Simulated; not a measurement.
# Na2Au2O4, a composed functional: a self-consistent calculation at fixed positions

Program: an electronic-structure code (development build), plane waves with its own PAW datasets. The cell is strained, with displaced atoms. It was generated, and needn't be a real material.

## Input

Lengths are in Å, energies in eV and positions fractional. Keys for the starting density, mixing and convergence are left out.

```yaml
crystal:
  lattice:
    - [3.959063, 0.03444, -0.038594]
    - [1.929259, -5.897405, 0.115276]
    - [0.056321, 0.134537, -5.812647]
  atoms:
    - { symbol: Na, position: [0.370805, 0.376491, 0.738664] }
    - { symbol: Na, position: [0.670083, 0.657513, 0.272884] }
    - { symbol: Au, position: [0.002917, 0.024109, 0.776417] }
    - { symbol: Au, position: [0.990124, 0.99174, 0.260475] }
    - { symbol: O, position: [0.094556, 0.753081, 0.986193] }
    - { symbol: O, position: [0.85751, 0.26101, 0.509533] }
    - { symbol: O, position: [0.882771, 0.241417, 0.955319] }
    - { symbol: O, position: [0.1392, 0.773319, 0.497855] }
kpoints:
  mp_grid: { grid: [5, 3, 3], shift: [0.5, 0.0, 0.0] }
magnetization:
  spin_polarized: false
scf:
  occupations: { method: fermi_dirac, width: 0.1116 }
  lower_state_search: "off"
hamiltonian:
  pseudopotentials: { kind: paw }
  xc: { exchange: { rpbe: 0.32, b88: 0.68 }, correlation: lyp }
basis:
  ecutwfc: 420
```

## Result

- Free energy: -31585.0111 eV per cell, -3948.1264 eV per atom (its zero depends on the PAW datasets)
- Energy extrapolated to zero smearing: -31584.9968 eV per cell
- Valence electrons: 80
- k-points at the start of the run: 23
- Spin: not polarised

Electrons near each atom are the smooth valence density's integral over a sphere (radii in Å: Na 1.40, Au 1.40, O 0.95). The spheres may overlap, only waves up to 11 Å⁻¹ are summed, and the values aren't ionic charges.

| Atom | Electrons |
|---|---|
| Na 1 | 8.35 |
| Na 2 | 8.29 |
| Au 3 | 18.92 |
| Au 4 | 18.02 |
| O 5 | 5.57 |
| O 6 | 5.55 |
| O 7 | 5.98 |
| O 8 | 5.63 |

Long-wave Fourier components of the smooth valence density, as its integral over the cell times exp(-iG·r), in electrons:

| h k l | d, Å | Re | Im |
|---|---|---|---|
| 0 1 0 | 5.909 | 23.3 | -0.55 |
| 0 0 1 | 5.807 | -0.37 | 2.18 |
| 0 1 -1 | 4.240 | -13.3 | 0.86 |
| 0 1 1 | 4.051 | 17.7 | -2.22 |
| 1 0 0 | 3.772 | 32.9 | 2.32 |
| 1 1 0 | 3.735 | 37.5 | -0.10 |
| 1 0 1 | 3.211 | 14.2 | -0.42 |
| 1 1 1 | 3.146 | -8.41 | 5.29 |
| 1 1 -1 | 3.136 | 8.63 | -2.77 |
| 1 0 -1 | 3.117 | -7.55 | -0.01 |
| 0 2 0 | 2.955 | 2.28 | -0.05 |
| 0 0 2 | 2.904 | -17.8 | 8.80 |
| 1 -1 0 | 2.816 | 23.3 | 0.27 |
| 1 2 0 | 2.769 | 20.8 | -5.24 |

This state isn't known to be the ground state.
